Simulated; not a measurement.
# Eu2Nb2O6, a composed functional: a self-consistent calculation at fixed positions

Program: an electronic-structure code (development build), plane waves with its own PAW datasets. The cell matches entry 1561460 of the Crystallography Open Database, at 1.028 times its volume per atom.

## Input

Lengths are in Å, energies in eV and positions fractional. Keys for the starting density, mixing and convergence are left out.

```yaml
crystal:
  lattice:
    - [-2.86122272, 4.04490098, 2.86953894]
    - [2.86122272, -4.04490098, 2.86953894]
    - [2.86122272, 4.04490098, -2.86953894]
  atoms:
    - { symbol: Eu, position: [0.2483, 0.9983, 0.25] }
    - { symbol: Eu, position: [0.7517, 0.0017, 0.75] }
    - { symbol: Nb, position: [0.5, 0.5, 0.0] }
    - { symbol: Nb, position: [0.0, 0.5, 0.5] }
    - { symbol: O, position: [0.716, 0.466, 0.25] }
    - { symbol: O, position: [0.284, 0.534, 0.75] }
    - { symbol: O, position: [0.23, 0.5, 0.23] }
    - { symbol: O, position: [0.77, 0.0, 0.27] }
    - { symbol: O, position: [0.77, 0.5, 0.77] }
    - { symbol: O, position: [0.23, 0.0, 0.73] }
kpoints:
  mp_grid: { grid: [4, 5, 4], shift: [0.5, 0.0, 0.0] }
magnetization:
  spin_polarized: false
scf:
  occupations: { method: fermi_dirac, width: 0.1476 }
  lower_state_search: "off"
hamiltonian:
  pseudopotentials: { kind: paw }
  xc: { exchange: { pbe: 0.71, slater: 0.29 }, correlation: lyp }
basis:
  ecutwfc: 420
```

## Result

- Free energy: -29745.5336 eV per cell, -2974.5534 eV per atom (its zero depends on the PAW datasets)
- Energy extrapolated to zero smearing: -29744.1555 eV per cell
- Valence electrons: 96
- k-points at the start of the run: 40
- Spin: not polarised

Electrons near each atom are the smooth valence density's integral over a sphere (radii in Å: Eu 1.40, Nb 1.40, O 0.95). The spheres may overlap, only waves up to 11 Å⁻¹ are summed, and the values aren't ionic charges.

| Atom | Electrons |
|---|---|
| Eu 1 | 14.71 |
| Eu 2 | 14.71 |
| Nb 3 | 11.97 |
| Nb 4 | 11.97 |
| O 5 | 5.73 |
| O 6 | 5.73 |
| O 7 | 5.73 |
| O 8 | 5.73 |
| O 9 | 5.73 |
| O 10 | 5.73 |

Long-wave Fourier components of the smooth valence density, as its integral over the cell times exp(-iG·r), in electrons:

| h k l | d, Å | Re | Im |
|---|---|---|---|
| 1 0 0 | 4.681 | 0.70 | 0.00 |
| 0 1 -1 | 4.681 | -0.70 | 0.00 |
| 0 1 0 | 4.052 | -3.58 | 0.00 |
| 1 0 -1 | 4.052 | -3.58 | 0.00 |
| 1 -1 1 | 4.045 | 3.14 | 0.00 |
| 1 1 -1 | 2.869 | 21.9 | 0.00 |
| 0 1 -2 | 2.863 | -22.9 | 0.00 |
| 1 0 1 | 2.863 | -22.9 | 0.00 |
| 1 -2 1 | 2.863 | -22.9 | 0.00 |
| 2 -1 0 | 2.863 | -22.9 | 0.00 |
| 1 -1 -1 | 2.861 | 22.6 | 0.00 |
| 2 0 -1 | 2.445 | 3.53 | 0.00 |
| 0 2 -1 | 2.445 | -3.53 | 0.00 |
| 1 1 0 | 2.445 | 3.53 | 0.00 |

This state isn't known to be the ground state.
